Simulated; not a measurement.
# Se2CrK, r2SCAN: a self-consistent calculation at fixed positions

Program: an electronic-structure code (development build), plane waves with its own PAW datasets. The cell is a slab in vacuum. It was generated, and needn't be a real material.

## Input

Lengths are in Å, energies in eV and positions fractional. Keys for the starting density, mixing and convergence are left out.

```yaml
crystal:
  lattice:
    - [7.768345, 0.0, 0.0]
    - [-0.878384, -3.615319, 0.0]
    - [0.0, 0.0, 15.542857]
  atoms:
    - { symbol: Se, position: [0.186434, 0.681405, 0.020837] }
    - { symbol: Se, position: [0.869398, 0.992311, 0.118601] }
    - { symbol: Cr, position: [0.044938, 0.581027, 0.174365] }
    - { symbol: K, position: [0.519354, 0.305853, 0.075918] }
kpoints:
  mp_grid: { grid: [3, 5, 1], shift: [0.5, 0.0, 0.0] }
magnetization:
  spin_polarized: false
scf:
  occupations: { method: fermi_dirac }
  lower_state_search: "off"
hamiltonian:
  pseudopotentials: { kind: paw }
  xc: r2scan
basis:
  ecutwfc: 500
```

## Result

- Free energy: -15879.5642 eV per cell, -3969.8910 eV per atom (its zero depends on the PAW datasets)
- Energy extrapolated to zero smearing: -15879.4544 eV per cell
- Valence electrons: 55
- k-points at the start of the run: 8
- Spin: not polarised

Electrons near each atom are the smooth valence density's integral over a sphere (radii in Å: Se 1.40, Cr 1.40, K 1.40). The spheres may overlap, only waves up to 11 Å⁻¹ are summed, and the values aren't ionic charges.

| Atom | Electrons |
|---|---|
| Se 1 | 14.82 |
| Se 2 | 15.02 |
| Cr 3 | 12.99 |
| K 4 | 7.83 |

Long-wave Fourier components of the smooth valence density, as its integral over the cell times exp(-iG·r), in electrons:

| h k l | d, Å | Re | Im |
|---|---|---|---|
| 0 0 1 | 15.543 | 41.3 | -28.9 |
| 0 0 2 | 7.771 | 12.9 | -36.0 |
| 1 0 0 | 7.549 | 20.7 | -5.53 |
| 1 0 1 | 6.790 | 14.9 | -21.3 |
| 1 0 -1 | 6.790 | 9.07 | 8.40 |
| 1 0 2 | 5.415 | 0.21 | -24.1 |
| 1 0 -2 | 5.415 | -9.60 | 5.16 |
| 0 0 3 | 5.181 | -6.57 | -21.7 |
| 1 0 3 | 4.272 | -8.40 | -15.0 |
| 1 0 -3 | 4.272 | -16.4 | -12.9 |
| 0 0 4 | 3.886 | -7.22 | -3.99 |
| 2 0 0 | 3.774 | 5.08 | -3.42 |
| 2 0 1 | 3.668 | 1.58 | -12.0 |
| 2 0 -1 | 3.668 | -1.60 | 5.23 |

This state isn't known to be the ground state.
